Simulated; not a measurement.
# CoFe, LDA with spin-orbit coupling: a self-consistent calculation at fixed positions

Program: an electronic-structure code (development build), plane waves with its own PAW datasets. The cell is a known structure type with other elements put in, at an estimated volume, with no exact symmetry. It was generated, and needn't be a real material.

## Input

Lengths are in Å, energies in eV and positions fractional. Keys for the starting density, mixing and convergence are left out.

```yaml
crystal:
  lattice:
    - [2.829042, -0.003524, 0.003481]
    - [-0.003524, 2.849153, 0.008932]
    - [0.003481, 0.008932, 2.856335]
  atoms:
    - { symbol: Co, position: [0.02497, 0.932831, 0.946214], spin: 1.94, spin_axis: [-0.16623, 0.74214, -0.6493] }
    - { symbol: Fe, position: [0.537156, 0.536068, 0.506021], spin: 2.59, spin_axis: [-0.20321, -0.67011, -0.7139] }
kpoints:
  mp_grid: { grid: [6, 6, 6], shift: [0.5, 0.0, 0.0] }
magnetization:
  noncollinear: true
  spin_orbit: true
scf:
  occupations: { method: methfessel_paxton, width: 0.2471 }
hamiltonian:
  pseudopotentials: { kind: paw_fr }
  xc: lda
basis:
  ecutwfc: 420
```

## Result

The moments were held by a constraint that the input above leaves out: spin_locking {"lock_directions": true}.

- Free energy: -9482.1768 eV per cell, -4741.0884 eV per atom (its zero depends on the PAW datasets)
- Energy extrapolated to zero smearing: -9482.1770 eV per cell
- Valence electrons: 33
- k-points at the start of the run: 216
- Spin: spinor wavefunctions
- Total spin moment of the cell: about (-0.6, -0.8, -2.1) μB

Electrons near each atom are the smooth valence density's integral over a sphere (radii in Å: Co 1.39, Fe 1.40). The spheres may overlap, only waves up to 11 Å⁻¹ are summed, and the values aren't ionic charges. The spin moments are the program's own, under a smooth weight round each atom that overlaps its neighbours', so an atom can show some of a neighbour's spin and they needn't add up to the total.

| Atom | Electrons | Spin moment (x, y, z), μB |
|---|---|---|
| Co 1 | 17.00 | -0.16, 0.60, -0.62 |
| Fe 2 | 16.03 | -0.42, -1.37, -1.48 |

Long-wave Fourier components of the smooth valence density, as its integral over the cell times exp(-iG·r), in electrons:

| h k l | d, Å | Re | Im |
|---|---|---|---|
| 0 0 1 | 2.856 | 0.49 | 4.51 |
| 0 1 0 | 2.849 | 0.38 | 7.55 |
| 1 0 0 | 2.829 | 1.33 | 0.65 |
| 0 1 1 | 2.023 | 15.1 | 4.42 |
| 1 0 1 | 2.013 | 17.5 | -0.53 |
| 0 1 -1 | 2.011 | 17.8 | -0.77 |
| 1 -1 0 | 2.010 | 16.4 | -5.28 |
| 1 0 -1 | 2.007 | 16.6 | -6.16 |
| 1 1 0 | 2.005 | 16.7 | -1.21 |
| 1 -1 -1 | 1.646 | -1.94 | -6.44 |
| 1 1 1 | 1.646 | 0.56 | 7.67 |
| 1 -1 1 | 1.642 | 0.93 | -1.57 |
| 1 1 -1 | 1.636 | 1.71 | 2.16 |
| 0 0 2 | 1.428 | 10.6 | 3.73 |
